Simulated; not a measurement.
# Br6Ru2, PBE: a self-consistent calculation at fixed positions

Program: an electronic-structure code (development build), plane waves with its own PAW datasets. The cell is a known structure type with other elements put in, at an estimated volume. It was generated, and needn't be a real material.

## Input

Lengths are in Å, energies in eV and positions fractional. Keys for the starting density, mixing and convergence are left out.

```yaml
crystal:
  lattice:
    - [6.496258, 0.0, 0.0]
    - [-3.248129, 5.625929, 0.0]
    - [0.0, 0.0, 5.995649]
  atoms:
    - { symbol: Br, position: [0.31, 0.0, 0.25] }
    - { symbol: Br, position: [0.31, 0.31, 0.75] }
    - { symbol: Br, position: [0.0, 0.31, 0.25] }
    - { symbol: Br, position: [0.69, 0.0, 0.75] }
    - { symbol: Br, position: [0.69, 0.69, 0.25] }
    - { symbol: Br, position: [0.0, 0.69, 0.75] }
    - { symbol: Ru, position: [0.0, 0.0, 0.0] }
    - { symbol: Ru, position: [0.0, 0.0, 0.5] }
kpoints:
  mp_grid: { grid: [3, 3, 3], shift: [0.0, 0.0, 0.0] }
magnetization:
  spin_polarized: false
scf:
  occupations: { method: gaussian, width: 0.2204 }
  lower_state_search: "off"
hamiltonian:
  pseudopotentials: { kind: paw }
  xc: pbe
basis:
  ecutwfc: 420
```

## Result

- Free energy: -28458.9382 eV per cell, -3557.3673 eV per atom (its zero depends on the PAW datasets)
- Energy extrapolated to zero smearing: -28458.8466 eV per cell
- Valence electrons: 74
- k-points at the start of the run: 6
- Spin: not polarised

Electrons near each atom are the smooth valence density's integral over a sphere (radii in Å: Br 1.40, Ru 1.40). The spheres may overlap, only waves up to 11 Å⁻¹ are summed, and the values aren't ionic charges.

| Atom | Electrons |
|---|---|
| Br 1 | 6.10 |
| Br 2 | 6.10 |
| Br 3 | 6.10 |
| Br 4 | 6.10 |
| Br 5 | 6.10 |
| Br 6 | 6.10 |
| Ru 7 | 15.13 |
| Ru 8 | 15.13 |

Long-wave Fourier components of the smooth valence density, as its integral over the cell times exp(-iG·r), in electrons:

| h k l | d, Å | Re | Im |
|---|---|---|---|
| 0 1 0 | 5.626 | 30.0 | 0.00 |
| 1 0 0 | 5.626 | 30.0 | 0.00 |
| 1 -1 0 | 5.626 | 30.0 | 0.00 |
| 1 1 0 | 3.248 | 11.1 | 0.00 |
| 1 -2 0 | 3.248 | 11.1 | 0.00 |
| 2 -1 0 | 3.248 | 11.1 | 0.00 |
| 0 0 2 | 2.998 | 2.12 | 0.00 |
| 1 1 1 | 2.856 | -12.9 | 0.00 |
| 1 1 -1 | 2.856 | 12.9 | 0.00 |
| 1 -2 1 | 2.856 | -12.9 | 0.00 |
| 1 -2 -1 | 2.856 | 12.9 | 0.00 |
| 2 -1 1 | 2.856 | 12.9 | 0.00 |
| 2 -1 -1 | 2.856 | -12.9 | 0.00 |
| 0 2 0 | 2.813 | 15.3 | 0.00 |

This state isn't known to be the ground state.
